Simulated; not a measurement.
# Cm2O4, a composed functional: a self-consistent calculation at fixed positions

Program: an electronic-structure code (development build), plane waves with its own PAW datasets. The cell is strained, with displaced atoms. It was generated, and needn't be a real material.

## Input

Lengths are in Å, energies in eV and positions fractional. Keys for the starting density, mixing and convergence are left out.

```yaml
crystal:
  lattice:
    - [-2.743424, 5.21454, 2.720908]
    - [2.682905, 0.050257, 2.559876]
    - [2.753089, 2.622066, -0.019927]
  atoms:
    - { symbol: Cm, position: [0.03413, 0.040586, 0.952305], spin: 7.0 }
    - { symbol: Cm, position: [0.489464, 0.554816, 0.998239], spin: 7.0 }
    - { symbol: O, position: [0.123749, 0.42824, 0.234883], spin: 0.0 }
    - { symbol: O, position: [0.659104, 0.908527, 0.208061], spin: 0.0 }
    - { symbol: O, position: [0.415882, 0.118326, 0.695985], spin: 0.0 }
    - { symbol: O, position: [0.896599, 0.633209, 0.690198], spin: 0.0 }
kpoints:
  mp_grid: { grid: [3, 6, 6], shift: [0.0, 0.5, 0.5] }
magnetization:
  spin_polarized: true
scf:
  occupations: { method: fermi_dirac }
hamiltonian:
  pseudopotentials: { kind: paw }
  xc:
    exchange: { pbe: { weight: 1.0, kappa: 0.46, mu: 0.1173 } }
    correlation: { pbe: { weight: 1.0, beta: 0.0641 } }
basis:
  ecutwfc: 420
```

## Result

- Free energy: -34144.6569 eV per cell, -5690.7762 eV per atom (its zero depends on the PAW datasets)
- Energy extrapolated to zero smearing: -34144.6078 eV per cell
- Valence electrons: 60
- k-points at the start of the run: 54
- Spin: collinear
- Total spin moment of the cell: about 12.0 μB

Electrons near each atom are the smooth valence density's integral over a sphere (radii in Å: Cm 1.40, O 0.95). The spheres may overlap, only waves up to 11 Å⁻¹ are summed, and the values aren't ionic charges. The spin moments are the program's own, from other spheres that don't overlap.

| Atom | Electrons | Spin moment, μB |
|---|---|---|
| Cm 1 | 15.72 | 5.37 |
| Cm 2 | 15.88 | 5.12 |
| O 3 | 5.78 | -0.03 |
| O 4 | 5.61 | -0.14 |
| O 5 | 5.85 | -0.01 |
| O 6 | 5.63 | -0.15 |

Long-wave Fourier components of the smooth valence density, as the integral over the cell of the density times exp(-iG·r), in electrons:

| h k l | d, Å | Re | Im |
|---|---|---|---|
| 1 0 0 | 6.205 | 0.28 | -2.76 |
| 0 1 1 | 3.252 | 1.35 | 4.85 |
| 1 0 1 | 3.154 | -0.25 | -0.70 |
| 0 1 0 | 3.103 | 0.27 | 1.61 |
| 2 0 0 | 3.102 | 20.4 | -3.19 |
| 0 0 1 | 3.083 | 17.6 | 2.61 |
| 1 1 1 | 3.057 | 22.2 | -4.25 |
| 1 -1 0 | 2.979 | 15.0 | 4.11 |
| 1 -1 -1 | 2.731 | 0.95 | 5.62 |
| 1 1 0 | 2.608 | -0.39 | -1.33 |
| 2 0 1 | 2.601 | 0.05 | 0.62 |
| 1 0 -1 | 2.486 | -1.41 | -2.84 |
| 2 1 1 | 2.415 | -0.19 | -0.42 |
| 2 -1 0 | 2.401 | 0.28 | -2.76 |

This state isn't known to be the ground state. An open f shell has many self-consistent states, and a run often ends in a higher one.
